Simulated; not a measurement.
# SmFe2O6, r2SCAN: a self-consistent calculation at fixed positions

Program: an electronic-structure code (development build), plane waves with its own PAW datasets. The cell is a known structure type with other elements put in, at an estimated volume. It was generated, and needn't be a real material.

## Input

Lengths are in Å, energies in eV and positions fractional. Keys for the starting density, mixing and convergence are left out.

```yaml
crystal:
  lattice:
    - [0.0, 3.71109504, 0.0]
    - [4.76361314, -1.85554752, 0.0]
    - [-1.47314802, 1.85554752, -5.98037846]
  atoms:
    - { symbol: Sm, position: [0.0, 0.0, 0.0] }
    - { symbol: Fe, position: [0.8236, 0.2524, 0.6052] }
    - { symbol: Fe, position: [0.1764, 0.7476, 0.3948] }
    - { symbol: O, position: [0.98, 0.645, 0.685] }
    - { symbol: O, position: [0.02, 0.355, 0.315] }
    - { symbol: O, position: [0.66, 0.205, 0.885] }
    - { symbol: O, position: [0.34, 0.795, 0.115] }
    - { symbol: O, position: [0.283, 0.156, 0.59] }
    - { symbol: O, position: [0.717, 0.844, 0.41] }
kpoints:
  mp_grid: { grid: [5, 4, 3], shift: [0.5, 0.0, 0.5] }
magnetization:
  spin_polarized: false
scf:
  occupations: { method: methfessel_paxton, width: 0.037 }
hamiltonian:
  pseudopotentials: { kind: paw }
  xc: r2scan
basis:
  ecutwfc: 500
```

## Result

- Free energy: -20635.6846 eV per cell, -2292.8538 eV per atom (its zero depends on the PAW datasets)
- Energy extrapolated to zero smearing: -20635.6845 eV per cell
- Valence electrons: 84
- k-points at the start of the run: 31
- Spin: not polarised

Electrons near each atom are the smooth valence density's integral over a sphere (radii in Å: Sm 1.40, Fe 1.40, O 0.95). The spheres may overlap, only waves up to 11 Å⁻¹ are summed, and the values aren't ionic charges.

| Atom | Electrons |
|---|---|
| Sm 1 | 13.75 |
| Fe 2 | 17.02 |
| Fe 3 | 17.02 |
| O 4 | 5.68 |
| O 5 | 5.68 |
| O 6 | 5.68 |
| O 7 | 5.68 |
| O 8 | 5.66 |
| O 9 | 5.66 |

Long-wave Fourier components of the smooth valence density, as its integral over the cell times exp(-iG·r), in electrons:

| h k l | d, Å | Re | Im |
|---|---|---|---|
| 0 0 1 | 5.980 | -14.9 | 0.00 |
| 0 1 0 | 4.625 | 13.7 | 0.00 |
| 0 1 -1 | 4.174 | -8.37 | 0.00 |
| 1 0 0 | 3.391 | 22.5 | 0.00 |
| 1 -1 1 | 3.391 | 22.5 | 0.00 |
| 0 1 1 | 3.297 | 27.2 | 0.00 |
| 1 0 1 | 3.234 | -19.1 | 0.00 |
| 1 -1 0 | 3.234 | -19.1 | 0.00 |
| 0 0 2 | 2.990 | 12.8 | 0.00 |
| 0 1 -2 | 2.840 | 28.3 | 0.00 |
| 1 0 -1 | 2.729 | 8.06 | 0.00 |
| 1 -1 2 | 2.729 | 8.06 | 0.00 |
| 1 0 2 | 2.499 | 7.47 | 0.00 |
| 1 -1 -1 | 2.499 | 7.47 | 0.00 |

This state isn't known to be the ground state.
